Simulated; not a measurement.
# SrLi, r2SCAN: a self-consistent calculation at fixed positions

Program: an electronic-structure code (development build), plane waves with its own PAW datasets. The cell is a known structure type with other elements put in, then strained and with its atoms displaced. It was generated, and needn't be a real material.

## Input

Lengths are in Å, energies in eV and positions fractional. Keys for the starting density, mixing and convergence are left out.

```yaml
crystal:
  lattice:
    - [3.287054, -0.019624, -0.028196]
    - [-1.660522, 2.850552, -0.035388]
    - [-0.043325, -0.087801, 5.220775]
  atoms:
    - { symbol: Sr, position: [0.288818, 0.542485, 0.492184] }
    - { symbol: Li, position: [0.980296, 0.028863, 0.996863] }
kpoints:
  mp_grid: { grid: [6, 6, 4], shift: [0.0, 0.0, 0.0] }
magnetization:
  spin_polarized: false
scf:
  occupations: { method: fermi_dirac }
  lower_state_search: "off"
hamiltonian:
  pseudopotentials: { kind: paw }
  xc: r2scan
basis:
  ecutwfc: 500
```

## Result

- Free energy: -3758.8794 eV per cell, -1879.4397 eV per atom (its zero depends on the PAW datasets)
- Energy extrapolated to zero smearing: -3758.8505 eV per cell
- Valence electrons: 13
- k-points at the start of the run: 76
- Spin: not polarised

Electrons near each atom are the smooth valence density's integral over a sphere (radii in Å: Sr 1.40, Li 1.40). The spheres may overlap, only waves up to 11 Å⁻¹ are summed, and the values aren't ionic charges.

| Atom | Electrons |
|---|---|
| Sr 1 | 8.24 |
| Li 2 | 2.61 |

Long-wave Fourier components of the smooth valence density, as its integral over the cell times exp(-iG·r), in electrons:

| h k l | d, Å | Re | Im |
|---|---|---|---|
| 0 0 1 | 5.218 | -4.85 | -0.31 |
| 1 -1 0 | 2.860 | 1.54 | 4.77 |
| 0 1 0 | 2.839 | -2.35 | 0.80 |
| 1 0 0 | 2.829 | 0.69 | -3.85 |
| 0 0 2 | 2.609 | 5.47 | 0.44 |
| 0 1 -1 | 2.531 | 5.09 | -1.47 |
| 1 0 -1 | 2.521 | 2.66 | 3.68 |
| 1 -1 1 | 2.510 | 1.79 | -3.13 |
| 1 -1 -1 | 2.505 | 1.45 | -3.19 |
| 0 1 1 | 2.459 | 5.04 | -1.03 |
| 1 0 1 | 2.455 | 2.27 | 3.70 |
| 0 1 -2 | 1.955 | -0.64 | 0.47 |
| 1 0 -2 | 1.949 | 0.73 | -1.96 |
| 1 -1 2 | 1.930 | 1.12 | 2.62 |

This state isn't known to be the ground state.
